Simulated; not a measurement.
# B2Os3Ti, HSE06: a self-consistent calculation at fixed positions

Program: an electronic-structure code (development build), plane waves with its own PAW datasets. The cell is a known structure type with other elements put in, then strained and with its atoms displaced. It was generated, and needn't be a real material.

## Input

Lengths are in Å, energies in eV and positions fractional. Keys for the starting density, mixing and convergence are left out.

```yaml
crystal:
  lattice:
    - [5.06169, 0.003482, 0.006814]
    - [-2.52783, 4.409704, -0.008454]
    - [0.003827, -0.003274, 2.854627]
  atoms:
    - { symbol: B, position: [0.32032, 0.644688, 0.080897] }
    - { symbol: B, position: [0.717102, 0.346746, 0.007497] }
    - { symbol: Os, position: [0.516014, 8.1e-05, 0.572866], spin: 2.0 }
    - { symbol: Os, position: [0.447767, 0.424461, 0.503307], spin: 2.0 }
    - { symbol: Os, position: [0.044488, 0.538036, 0.569278], spin: 2.0 }
    - { symbol: Ti, position: [0.003387, 0.981882, 0.018651], spin: 1.0 }
kpoints:
  mp_grid: { grid: [3, 2, 4], shift: [0, 0, 0] }
magnetization:
  spin_polarized: true
scf:
  occupations: { method: fermi_dirac }
hamiltonian:
  pseudopotentials: { kind: paw }
  xc: hse06
basis:
  ecutwfc: 420
```

## Result

The hybrid ran on the mesh above. Its free energy and density were then corrected to a 4×4×6 mesh, by adding the change that a PBE run showed between the two meshes.

- Free energy: -36965.9139 eV per cell, -6160.9857 eV per atom (its zero depends on the PAW datasets)
- Valence electrons: 66
- k-points at the start of the run: 14
- Spin: collinear, with every site's spin moment under 0.01 μB

Electrons near each atom are the smooth valence density's integral over a sphere (radii in Å: B 1.15, Os 1.40, Ti 1.40). The spheres may overlap, only waves up to 11 Å⁻¹ are summed, and the values aren't ionic charges.

| Atom | Electrons |
|---|---|
| B 1 | 4.47 |
| B 2 | 4.00 |
| Os 3 | 15.97 |
| Os 4 | 15.97 |
| Os 5 | 16.44 |
| Ti 6 | 11.05 |

Long-wave Fourier components of the smooth valence density, as its integral over the cell times exp(-iG·r), in electrons:

| h k l | d, Å | Re | Im |
|---|---|---|---|
| 0 1 0 | 4.411 | -3.74 | -1.70 |
| 1 0 0 | 4.393 | -3.98 | -6.15 |
| 1 -1 0 | 4.388 | -5.40 | -0.96 |
| 0 0 1 | 2.855 | -14.9 | 6.16 |
| 1 1 0 | 2.544 | -0.61 | 10.4 |
| 1 -2 0 | 2.541 | 1.88 | 4.71 |
| 2 -1 0 | 2.531 | 0.87 | -1.97 |
| 0 1 -1 | 2.399 | 10.9 | 2.46 |
| 1 -1 1 | 2.397 | 10.2 | -6.89 |
| 1 0 1 | 2.395 | 12.0 | 2.61 |
| 0 1 1 | 2.394 | 10.5 | 1.98 |
| 1 0 -1 | 2.392 | 11.8 | 4.18 |
| 1 -1 -1 | 2.389 | 10.3 | 5.69 |
| 0 2 0 | 2.206 | 19.7 | 3.21 |

This state isn't known to be the ground state.
